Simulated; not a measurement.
# Rb2Br6W, PBE: a self-consistent calculation at fixed positions

Program: an electronic-structure code (development build), plane waves with its own PAW datasets. The cell matches entry 8104193 of the Crystallography Open Database, at 1.026 times its volume per atom.

## Input

Lengths are in Å, energies in eV and positions fractional. Keys for the starting density, mixing and convergence are left out.

```yaml
crystal:
  lattice:
    - [0.0, 5.289064, 5.289064]
    - [5.289064, 0.0, 5.289064]
    - [5.289064, 5.289064, 0.0]
  atoms:
    - { symbol: Rb, position: [0.25, 0.25, 0.25] }
    - { symbol: Rb, position: [0.75, 0.75, 0.75] }
    - { symbol: Br, position: [0.75979, 0.24021, 0.24021] }
    - { symbol: Br, position: [0.24021, 0.75979, 0.24021] }
    - { symbol: Br, position: [0.24021, 0.75979, 0.75979] }
    - { symbol: Br, position: [0.75979, 0.24021, 0.75979] }
    - { symbol: Br, position: [0.24021, 0.24021, 0.75979] }
    - { symbol: Br, position: [0.75979, 0.75979, 0.24021] }
    - { symbol: W, position: [0.0, 0.0, 0.0] }
kpoints:
  mp_grid: { grid: [3, 3, 3], shift: [0.0, 0.0, 0.0] }
magnetization:
  spin_polarized: false
scf:
  occupations: { method: fermi_dirac }
  lower_state_search: "off"
hamiltonian:
  pseudopotentials: { kind: paw }
  xc: pbe
basis:
  ecutwfc: 420
```

## Result

- Free energy: -33628.0394 eV per cell, -3736.4488 eV per atom (its zero depends on the PAW datasets)
- Energy extrapolated to zero smearing: -33627.8998 eV per cell
- Valence electrons: 74
- k-points at the start of the run: 4
- Spin: not polarised

Electrons near each atom are the smooth valence density's integral over a sphere (radii in Å: Rb 1.40, Br 1.40, W 1.40). The spheres may overlap, only waves up to 11 Å⁻¹ are summed, and the values aren't ionic charges.

| Atom | Electrons |
|---|---|
| Rb 1 | 7.44 |
| Rb 2 | 7.44 |
| Br 3 | 6.12 |
| Br 4 | 6.12 |
| Br 5 | 6.12 |
| Br 6 | 6.12 |
| Br 7 | 6.12 |
| Br 8 | 6.12 |
| W 9 | 12.26 |

Long-wave Fourier components of the smooth valence density, as its integral over the cell times exp(-iG·r), in electrons:

| h k l | d, Å | Re | Im |
|---|---|---|---|
| 0 0 1 | 6.107 | 13.7 | 0.00 |
| 0 1 0 | 6.107 | 13.7 | 0.00 |
| 1 0 0 | 6.107 | 13.7 | 0.00 |
| 1 1 1 | 6.107 | 13.7 | 0.00 |
| 0 1 1 | 5.289 | 8.34 | 0.00 |
| 1 0 1 | 5.289 | 8.34 | 0.00 |
| 1 1 0 | 5.289 | 8.34 | 0.00 |
| 1 2 1 | 3.740 | 11.5 | 0.00 |
| 2 1 1 | 3.740 | 11.5 | 0.00 |
| 0 1 -1 | 3.740 | 11.5 | 0.00 |
| 1 0 -1 | 3.740 | 11.5 | 0.00 |
| 1 1 2 | 3.740 | 11.5 | 0.00 |
| 1 -1 0 | 3.740 | 11.5 | 0.00 |
| 0 1 2 | 3.189 | 7.32 | 0.00 |

This state isn't known to be the ground state.
